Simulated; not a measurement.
# O4AsGeLi2, BLYP: a self-consistent calculation at fixed positions

Program: an electronic-structure code (development build), plane waves with its own PAW datasets. The cell is a known structure type with other elements put in, then strained and with its atoms displaced. It was generated, and needn't be a real material.

## Input

Lengths are in Å, energies in eV and positions fractional. Keys for the starting density, mixing and convergence are left out.

```yaml
crystal:
  lattice:
    - [-2.541659, 2.569509, 3.19724]
    - [2.564004, -2.591108, 3.231496]
    - [2.485548, 2.534996, -3.214077]
  atoms:
    - { symbol: O, position: [0.368342, 0.367602, 0.43474] }
    - { symbol: O, position: [0.633101, 0.071894, 0.012589] }
    - { symbol: O, position: [0.971757, 0.950689, 0.596638] }
    - { symbol: O, position: [0.075074, 0.631841, 0.009643] }
    - { symbol: As, position: [0.472952, 0.496428, 0.99653] }
    - { symbol: Ge, position: [0.979993, 0.987808, 0.964265] }
    - { symbol: Li, position: [0.751568, 0.258129, 0.502834] }
    - { symbol: Li, position: [0.244902, 0.737527, 0.492328] }
kpoints:
  mp_grid: { grid: [5, 5, 5], shift: [0.0, 0.0, 0.5] }
magnetization:
  spin_polarized: false
scf:
  occupations: { method: fermi_dirac }
  lower_state_search: "off"
hamiltonian:
  pseudopotentials: { kind: paw }
  xc: blyp
basis:
  ecutwfc: 420
```

## Result

- Free energy: -11859.9588 eV per cell, -1482.4949 eV per atom (its zero depends on the PAW datasets)
- Energy extrapolated to zero smearing: -11859.9203 eV per cell
- Valence electrons: 59
- k-points at the start of the run: 63
- Spin: not polarised

Electrons near each atom are the smooth valence density's integral over a sphere (radii in Å: O 0.95, As 1.40, Ge 1.40, Li 1.40). The spheres may overlap, only waves up to 11 Å⁻¹ are summed, and the values aren't ionic charges.

| Atom | Electrons |
|---|---|
| O 1 | 5.66 |
| O 2 | 5.68 |
| O 3 | 5.81 |
| O 4 | 5.69 |
| As 5 | 13.70 |
| Ge 6 | 14.35 |
| Li 7 | 4.01 |
| Li 8 | 4.18 |

Long-wave Fourier components of the smooth valence density, as its integral over the cell times exp(-iG·r), in electrons:

| h k l | d, Å | Re | Im |
|---|---|---|---|
| 0 1 -1 | 4.010 | 2.01 | -1.89 |
| 1 0 0 | 3.984 | 2.18 | -1.98 |
| 0 1 0 | 3.984 | 1.60 | -0.13 |
| 1 0 -1 | 3.957 | 1.45 | -2.80 |
| 1 -1 0 | 3.629 | 17.8 | 1.58 |
| 0 0 1 | 3.550 | 18.1 | 2.59 |
| 1 1 -1 | 3.214 | 9.16 | 1.68 |
| 1 -1 1 | 2.552 | 6.59 | 5.61 |
| 1 -1 -1 | 2.524 | 6.14 | -1.07 |
| 0 2 -1 | 2.418 | 20.3 | -14.2 |
| 2 0 -1 | 2.395 | 18.8 | -10.5 |
| 1 1 0 | 2.383 | 20.7 | 16.0 |
| 1 1 -2 | 2.382 | 18.7 | 12.6 |
| 1 -2 1 | 2.170 | -0.86 | 5.13 |

This state isn't known to be the ground state.
